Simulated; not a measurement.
# Zn8F15N, r2SCAN: a self-consistent calculation at fixed positions

Program: an electronic-structure code (development build), plane waves with its own PAW datasets. The cell is a crystal's, with a point defect. It was generated, and needn't be a real material.

## Input

Lengths are in Å, energies in eV and positions fractional. Keys for the starting density, mixing and convergence are left out.

```yaml
crystal:
  lattice:
    - [4.73031474, 4.73031474, 0.0]
    - [-4.73031474, 4.73031474, 0.0]
    - [0.0, 0.0, 6.24401546]
  atoms:
    - { symbol: Zn, position: [0.0, 0.0, 0.0] }
    - { symbol: Zn, position: [0.0, 0.0, 0.5] }
    - { symbol: Zn, position: [0.5, 0.5, 0.0] }
    - { symbol: Zn, position: [0.5, 0.5, 0.5] }
    - { symbol: Zn, position: [0.5, 0.0, 0.25] }
    - { symbol: Zn, position: [0.5, 0.0, 0.75] }
    - { symbol: Zn, position: [0.0, 0.5, 0.25] }
    - { symbol: Zn, position: [0.0, 0.5, 0.75] }
    - { symbol: F, position: [0.304, 0.0, 0.0] }
    - { symbol: F, position: [0.304, 0.0, 0.5] }
    - { symbol: F, position: [0.804, 0.5, 0.0] }
    - { symbol: F, position: [0.804, 0.5, 0.5] }
    - { symbol: F, position: [0.696, 0.0, 0.0] }
    - { symbol: F, position: [0.696, 0.0, 0.5] }
    - { symbol: F, position: [0.196, 0.5, 0.0] }
    - { symbol: F, position: [0.196, 0.5, 0.5] }
    - { symbol: F, position: [0.5, 0.696, 0.25] }
    - { symbol: F, position: [0.5, 0.696, 0.75] }
    - { symbol: F, position: [0.0, 0.196, 0.25] }
    - { symbol: F, position: [0.0, 0.196, 0.75] }
    - { symbol: F, position: [0.5, 0.304, 0.25] }
    - { symbol: F, position: [0.5, 0.304, 0.75] }
    - { symbol: F, position: [0.0, 0.804, 0.25] }
    - { symbol: "N", position: [0.0, 0.804, 0.75], spin: 2.0 }
kpoints:
  mp_grid: { grid: [3, 3, 3], shift: [0.5, 0.5, 0.5] }
magnetization:
  spin_polarized: true
scf:
  occupations: { method: fermi_dirac, width: 0.0579 }
hamiltonian:
  pseudopotentials: { kind: paw }
  xc: r2scan
basis:
  ecutwfc: 500
```

## Result

- Free energy: -39147.7047 eV per cell, -1631.1544 eV per atom (its zero depends on the PAW datasets)
- Energy extrapolated to zero smearing: -39147.7037 eV per cell
- Valence electrons: 206
- k-points at the start of the run: 8
- Spin: collinear

Electrons near each atom are the smooth valence density's integral over a sphere (radii in Å: Zn 1.40, F 0.96, N 1.02). The spheres may overlap, only waves up to 11 Å⁻¹ are summed, and the values aren't ionic charges. The spin moments are the program's own, from other spheres that don't overlap.

| Atom | Electrons | Spin moment, μB |
|---|---|---|
| Zn 1 | 11.61 | 0.06 |
| Zn 2 | 11.61 | 0.06 |
| Zn 3 | 11.54 | 0.00 |
| Zn 4 | 11.54 | 0.00 |
| Zn 5 | 11.54 | 0.00 |
| Zn 6 | 11.54 | 0.00 |
| Zn 7 | 11.54 | 0.00 |
| Zn 8 | 11.68 | 0.01 |
| F 9 | 6.77 | 0.02 |
| F 10 | 6.77 | 0.02 |
| F 11 | 6.77 | 0.01 |
| F 12 | 6.77 | 0.01 |
| F 13 | 6.77 | 0.02 |
| F 14 | 6.77 | 0.02 |
| F 15 | 6.77 | 0.01 |
| F 16 | 6.77 | 0.01 |
| F 17 | 6.77 | 0.00 |
| F 18 | 6.77 | 0.00 |
| F 19 | 6.77 | 0.00 |
| F 20 | 6.77 | 0.01 |
| F 21 | 6.77 | 0.00 |
| F 22 | 6.77 | 0.00 |
| F 23 | 6.77 | 0.03 |
| N 24 | 4.50 | 1.32 |

Long-wave Fourier components of the smooth valence density, as its integral over the cell times exp(-iG·r), in electrons:

| h k l | d, Å | Re | Im |
|---|---|---|---|
| 0 1 0 | 6.690 | -0.77 | -1.97 |
| 1 0 0 | 6.690 | -2.05 | 0.00 |
| 0 0 1 | 6.244 | 0.00 | -2.03 |
| 1 1 0 | 4.730 | -0.75 | -1.99 |
| 1 -1 0 | 4.730 | -0.75 | 1.99 |
| 0 1 1 | 4.565 | 2.02 | -0.71 |
| 0 1 -1 | 4.565 | -2.02 | 0.71 |
| 1 0 1 | 4.565 | 0.00 | -2.04 |
| 1 0 -1 | 4.565 | 0.00 | 2.04 |
| 1 1 1 | 3.771 | 2.02 | -0.71 |
| 1 1 -1 | 3.771 | -2.02 | 0.71 |
| 1 -1 1 | 3.771 | -2.02 | -0.71 |
| 1 -1 -1 | 3.771 | 2.02 | 0.71 |
| 0 2 0 | 3.345 | 82.3 | -1.45 |

This state isn't known to be the ground state.
